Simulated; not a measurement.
# CuAu2, r2SCAN: a self-consistent calculation at fixed positions

Program: an electronic-structure code (development build), plane waves with its own PAW datasets. The cell is a crystal's, with a point defect. It was generated, and needn't be a real material.

## Input

Lengths are in Å, energies in eV and positions fractional. Keys for the starting density, mixing and convergence are left out.

```yaml
crystal:
  lattice:
    - [3.97687, -0.006643, -0.001507]
    - [-0.006643, 3.970049, -0.001602]
    - [-0.001507, -0.001602, 3.962199]
  atoms:
    - { symbol: Cu, position: [0.97782, 0.039036, 0.027487] }
    - { symbol: Au, position: [0.964714, 0.58675, 0.47941] }
    - { symbol: Au, position: [0.586216, 0.522642, 0.934527] }
kpoints:
  mp_grid: { grid: [5, 5, 5], shift: [0.5, 0.0, 0.5] }
magnetization:
  spin_polarized: false
scf:
  occupations: { method: fermi_dirac, width: 0.0689 }
  lower_state_search: "off"
hamiltonian:
  pseudopotentials: { kind: paw }
  xc: r2scan
basis:
  ecutwfc: 500
```

## Result

- Free energy: -32956.4724 eV per cell, -10985.4908 eV per atom (its zero depends on the PAW datasets)
- Energy extrapolated to zero smearing: -32956.4640 eV per cell
- Valence electrons: 57
- k-points at the start of the run: 63
- Spin: not polarised

Electrons near each atom are the smooth valence density's integral over a sphere (radii in Å: Cu 1.40, Au 1.40). The spheres may overlap, only waves up to 11 Å⁻¹ are summed, and the values aren't ionic charges.

| Atom | Electrons |
|---|---|
| Cu 1 | 18.34 |
| Au 2 | 18.00 |
| Au 3 | 18.02 |

Long-wave Fourier components of the smooth valence density, as its integral over the cell times exp(-iG·r), in electrons:

| h k l | d, Å | Re | Im |
|---|---|---|---|
| 1 0 0 | 3.977 | 17.7 | 12.8 |
| 0 1 0 | 3.970 | -10.6 | 5.49 |
| 0 0 1 | 3.962 | 14.8 | 1.07 |
| 1 -1 0 | 2.814 | 15.3 | -6.70 |
| 1 0 -1 | 2.808 | -3.87 | 12.4 |
| 1 0 1 | 2.806 | -7.10 | -2.77 |
| 0 1 -1 | 2.806 | 13.3 | -2.09 |
| 1 1 0 | 2.805 | 12.1 | -4.95 |
| 0 1 1 | 2.803 | 12.3 | -13.1 |
| 1 -1 1 | 2.295 | 26.5 | 9.56 |
| 1 -1 -1 | 2.294 | 23.7 | 5.55 |
| 1 1 -1 | 2.291 | 24.4 | -10.7 |
| 1 1 1 | 2.288 | 29.0 | -7.47 |
| 2 0 0 | 1.988 | 20.5 | -0.05 |

This state isn't known to be the ground state.
